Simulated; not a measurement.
# Cs2Hf2Cu2Se6, PBE: a self-consistent calculation at fixed positions

Program: an electronic-structure code (development build), plane waves with its own PAW datasets. The cell is a known structure type with other elements put in, then strained and with its atoms displaced. It was generated, and needn't be a real material.

## Input

Lengths are in Å, energies in eV and positions fractional. Keys for the starting density, mixing and convergence are left out.

```yaml
crystal:
  lattice:
    - [4.043862, 0.013717, -0.088003]
    - [1.995806, -7.759474, -0.130503]
    - [0.227611, -0.11747, -10.618718]
  atoms:
    - { symbol: Cs, position: [0.75222, 0.503844, 0.724784] }
    - { symbol: Cs, position: [0.296631, 0.488606, 0.223416] }
    - { symbol: Hf, position: [0.97235, 0.996267, 0.023574] }
    - { symbol: Hf, position: [0.952645, 0.037358, 0.495222] }
    - { symbol: Cu, position: [0.431525, 0.083002, 0.725219] }
    - { symbol: Cu, position: [0.513951, 0.929466, 0.250744] }
    - { symbol: Se, position: [0.377353, 0.229407, 0.956043] }
    - { symbol: Se, position: [0.641881, 0.775381, 0.439402] }
    - { symbol: Se, position: [0.634892, 0.772542, 0.059361] }
    - { symbol: Se, position: [0.452312, 0.229564, 0.544766] }
    - { symbol: Se, position: [0.971828, 0.878387, 0.754484] }
    - { symbol: Se, position: [0.987719, 0.117808, 0.257578] }
kpoints:
  mp_grid: { grid: [5, 3, 2], shift: [0.5, 0.0, 0.0] }
magnetization:
  spin_polarized: false
scf:
  occupations: { method: fermi_dirac }
  lower_state_search: "off"
hamiltonian:
  pseudopotentials: { kind: paw }
  xc: pbe
basis:
  ecutwfc: 420
```

## Result

- Free energy: -88860.1784 eV per cell, -7405.0149 eV per atom (its zero depends on the PAW datasets)
- Energy extrapolated to zero smearing: -88860.1766 eV per cell
- Valence electrons: 204
- k-points at the start of the run: 16
- Spin: not polarised

Electrons near each atom are the smooth valence density's integral over a sphere (radii in Å: Cs 1.40, Hf 1.40, Cu 1.40, Se 1.40). The spheres may overlap, only waves up to 11 Å⁻¹ are summed, and the values aren't ionic charges.

| Atom | Electrons |
|---|---|
| Cs 1 | 6.72 |
| Cs 2 | 6.72 |
| Hf 3 | 23.77 |
| Hf 4 | 23.99 |
| Cu 5 | 18.58 |
| Cu 6 | 18.76 |
| Se 7 | 15.04 |
| Se 8 | 15.06 |
| Se 9 | 15.19 |
| Se 10 | 15.48 |
| Se 11 | 15.02 |
| Se 12 | 15.26 |

Long-wave Fourier components of the smooth valence density, as its integral over the cell times exp(-iG·r), in electrons:

| h k l | d, Å | Re | Im |
|---|---|---|---|
| 0 0 1 | 10.609 | -3.40 | -7.46 |
| 0 1 0 | 7.765 | 95.1 | -6.39 |
| 0 1 1 | 6.334 | 11.7 | 2.12 |
| 0 1 -1 | 6.200 | -16.8 | 13.5 |
| 0 0 2 | 5.305 | 14.6 | -12.0 |
| 0 1 2 | 4.426 | 5.87 | -11.1 |
| 0 1 -2 | 4.335 | 9.93 | -2.62 |
| 1 0 0 | 3.918 | -5.59 | 14.3 |
| 1 1 0 | 3.904 | -10.1 | 9.61 |
| 0 2 0 | 3.882 | 17.9 | -7.97 |
| 1 1 1 | 3.721 | -27.7 | -3.63 |
| 1 0 1 | 3.719 | 14.0 | -8.38 |
| 0 2 1 | 3.673 | 6.64 | 8.46 |
| 1 0 -1 | 3.633 | -4.93 | -7.13 |

This state isn't known to be the ground state.
